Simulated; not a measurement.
# Sr4H4Ge4Ga4, r2SCAN: a self-consistent calculation at fixed positions

Program: an electronic-structure code (development build), plane waves with its own PAW datasets. The cell is a slab in vacuum. It was generated, and needn't be a real material.

## Input

Lengths are in Å, energies in eV and positions fractional. Keys for the starting density, mixing and convergence are left out.

```yaml
crystal:
  lattice:
    - [4.993519, 0.0, 0.0]
    - [0.078056, -4.268561, 0.0]
    - [0.0, 0.0, 30.4465899]
  atoms:
    - { symbol: Sr, position: [0.021796, 0.581898, 0.35609428] }
    - { symbol: Sr, position: [0.022337, 0.074485, 0.47543688] }
    - { symbol: Sr, position: [0.027735, 0.565521, 0.60146591] }
    - { symbol: Sr, position: [0.0658, 0.079165, 0.72082259] }
    - { symbol: H, position: [0.905535, 0.093787, 0.31545141] }
    - { symbol: H, position: [0.930557, 0.57998, 0.442182] }
    - { symbol: H, position: [0.945186, 0.063041, 0.55846469] }
    - { symbol: H, position: [0.945126, 0.588971, 0.68171042] }
    - { symbol: Ge, position: [0.470115, 0.579785, 0.27917741] }
    - { symbol: Ge, position: [0.441435, 0.075692, 0.39520942] }
    - { symbol: Ge, position: [0.464236, 0.57877, 0.52343957] }
    - { symbol: Ge, position: [0.471713, 0.097299, 0.63919793] }
    - { symbol: Ga, position: [0.561155, 0.063769, 0.32074656] }
    - { symbol: Ga, position: [0.608489, 0.581823, 0.43786134] }
    - { symbol: Ga, position: [0.584919, 0.092058, 0.55989601] }
    - { symbol: Ga, position: [0.617321, 0.545106, 0.68278651] }
kpoints:
  mp_grid: { grid: [4, 4, 1], shift: [0.0, 0.5, 0.0] }
magnetization:
  spin_polarized: false
scf:
  occupations: { method: fermi_dirac }
  lower_state_search: "off"
hamiltonian:
  pseudopotentials: { kind: paw }
  xc: r2scan
efield:
  axis: 3
  dipole_correction: true
basis:
  ecutwfc: 500
```

## Result

- Free energy: -46661.8363 eV per cell, -2916.3648 eV per atom (its zero depends on the PAW datasets)
- Energy extrapolated to zero smearing: -46661.7604 eV per cell
- Valence electrons: 152
- k-points at the start of the run: 8
- Spin: not polarised

Electrons near each atom are the smooth valence density's integral over a sphere (radii in Å: Sr 1.40, H 0.66, Ge 1.40, Ga 1.40). The spheres may overlap, only waves up to 11 Å⁻¹ are summed, and the values aren't ionic charges.

| Atom | Electrons |
|---|---|
| Sr 1 | 8.04 |
| Sr 2 | 8.03 |
| Sr 3 | 8.04 |
| Sr 4 | 7.98 |
| H 5 | 0.65 |
| H 6 | 0.72 |
| H 7 | 0.67 |
| H 8 | 0.70 |
| Ge 9 | 12.73 |
| Ge 10 | 13.07 |
| Ge 11 | 13.02 |
| Ge 12 | 13.03 |
| Ga 13 | 12.31 |
| Ga 14 | 12.21 |
| Ga 15 | 12.24 |
| Ga 16 | 12.13 |

Long-wave Fourier components of the smooth valence density, as the integral over the cell of the density times exp(-iG·r), in electrons:

| h k l | d, Å | Re | Im |
|---|---|---|---|
| 0 0 1 | 30.447 | -99.5 | -3.23 |
| 0 0 2 | 15.223 | 4.10 | 0.81 |
| 0 0 3 | 10.149 | 34.7 | 3.56 |
| 0 0 4 | 7.612 | -7.57 | -2.74 |
| 0 0 5 | 6.089 | -17.8 | -1.29 |
| 0 0 6 | 5.074 | 4.98 | -0.59 |
| 1 0 0 | 4.993 | -53.0 | 8.47 |
| 1 0 1 | 4.927 | 32.1 | 6.32 |
| 1 0 -1 | 4.927 | 37.3 | -19.5 |
| 1 0 2 | 4.744 | 1.57 | 0.07 |
| 1 0 -2 | 4.744 | -2.85 | 3.32 |
| 1 0 3 | 4.480 | -13.1 | -12.9 |
| 1 0 -3 | 4.480 | -14.7 | 17.5 |
| 0 0 7 | 4.349 | 16.4 | 9.54 |

This state isn't known to be the ground state.
